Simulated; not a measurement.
# O3CoNd, PBE +U with spin-orbit coupling: a self-consistent calculation at fixed positions

Program: an electronic-structure code (development build), plane waves with its own PAW datasets. The cell is strained, with displaced atoms. It was generated, and needn't be a real material.

## Input

Lengths are in Å, energies in eV and positions fractional. Keys for the starting density, mixing and convergence are left out.

```yaml
crystal:
  lattice:
    - [3.641092, -0.003941, -0.002497]
    - [-0.003941, 3.635634, -0.001297]
    - [-0.002497, -0.001297, 3.634693]
  atoms:
    - { symbol: O, position: [0.502146, 0.49388, 0.016348] }
    - { symbol: O, position: [0.012924, 0.488563, 0.479693] }
    - { symbol: O, position: [0.51032, 0.998584, 0.490259] }
    - { symbol: Co, position: [0.508358, 0.491754, 0.495366], spin: 3, spin_axis: [-0.00069, -0.00036, 1.0] }
    - { symbol: Nd, position: [0.992908, 0.990469, 0.998702], spin: -3, spin_axis: [-0.00069, -0.00036, 1.0] }
kpoints:
  mp_grid: { grid: [5, 5, 5], shift: [0.5, 0.0, 0.0] }
magnetization:
  noncollinear: true
  spin_orbit: true
scf:
  occupations: { method: gaussian, width: 0.1905 }
hamiltonian:
  pseudopotentials: { kind: paw_fr }
  xc: pbe
  hubbard:
    projectors: all-electron-ortho-atomic
    sites:
      - { species: Co, l: d, u_eff: 6.9 }
      - { species: Nd, l: f, u_eff: 5.9 }
basis:
  ecutwfc: 420
```

## Result

- Free energy: -14165.1709 eV per cell, -2833.0342 eV per atom (its zero depends on the PAW datasets)
- Energy extrapolated to zero smearing: -14165.1709 eV per cell
- Valence electrons: 49
- k-points at the start of the run: 125
- Spin: spinor wavefunctions
- Total spin moment of the cell: about (-0.7, -1.5, -2.3) μB

Electrons near each atom are the smooth valence density's integral over a sphere (radii in Å: O 0.95, Co 1.39, Nd 1.40). The spheres may overlap, only waves up to 11 Å⁻¹ are summed, and the values aren't ionic charges. The spin moments are the program's own, under a smooth weight round each atom that overlaps its neighbours', so an atom can show some of a neighbour's spin and they needn't add up to the total.

| Atom | Electrons | Spin moment (x, y, z), μB |
|---|---|---|
| O 1 | 5.85 | 0.00, -0.01, -0.01 |
| O 2 | 5.84 | 0.00, -0.01, -0.01 |
| O 3 | 5.84 | 0.00, -0.01, -0.01 |
| Co 4 | 18.99 | 0.00, 0.00, 0.00 |
| Nd 5 | 11.58 | -0.67, -1.42, -2.20 |

Eigenvalues of the Hubbard occupation matrices (spin and orbital together):

- Co 4 3d: 0.32 0.32 0.33 0.33 0.99 0.99 0.99 0.99 0.99 0.99
- Nd 5 4f: 0.00 0.01 0.01 0.01 0.01 0.02 0.02 0.02 0.02 0.02 0.02 1.00 1.00 1.00

Long-wave Fourier components of the smooth valence density, as the integral over the cell of the density times exp(-iG·r), in electrons:

| h k l | d, Å | Re | Im |
|---|---|---|---|
| 1 0 0 | 3.641 | -10.4 | 1.06 |
| 0 1 0 | 3.636 | -10.4 | -0.72 |
| 0 0 1 | 3.635 | -10.4 | -1.78 |
| 1 -1 0 | 2.575 | 12.6 | -0.56 |
| 1 0 -1 | 2.574 | 12.7 | -0.77 |
| 0 1 -1 | 2.571 | 12.6 | -0.05 |
| 1 0 1 | 2.571 | 12.6 | 0.27 |
| 1 1 0 | 2.570 | 12.6 | 0.91 |
| 0 1 1 | 2.570 | 12.5 | 2.06 |
| 1 -1 -1 | 2.102 | 3.33 | 0.06 |
| 1 -1 1 | 2.101 | 3.38 | 0.10 |
| 1 1 -1 | 2.100 | 3.30 | 0.22 |
| 1 1 1 | 2.097 | 3.32 | 0.26 |
| 2 0 0 | 1.821 | 18.9 | -1.55 |

This state isn't known to be the ground state. An open f shell has many self-consistent states, and a run often ends in a higher one.
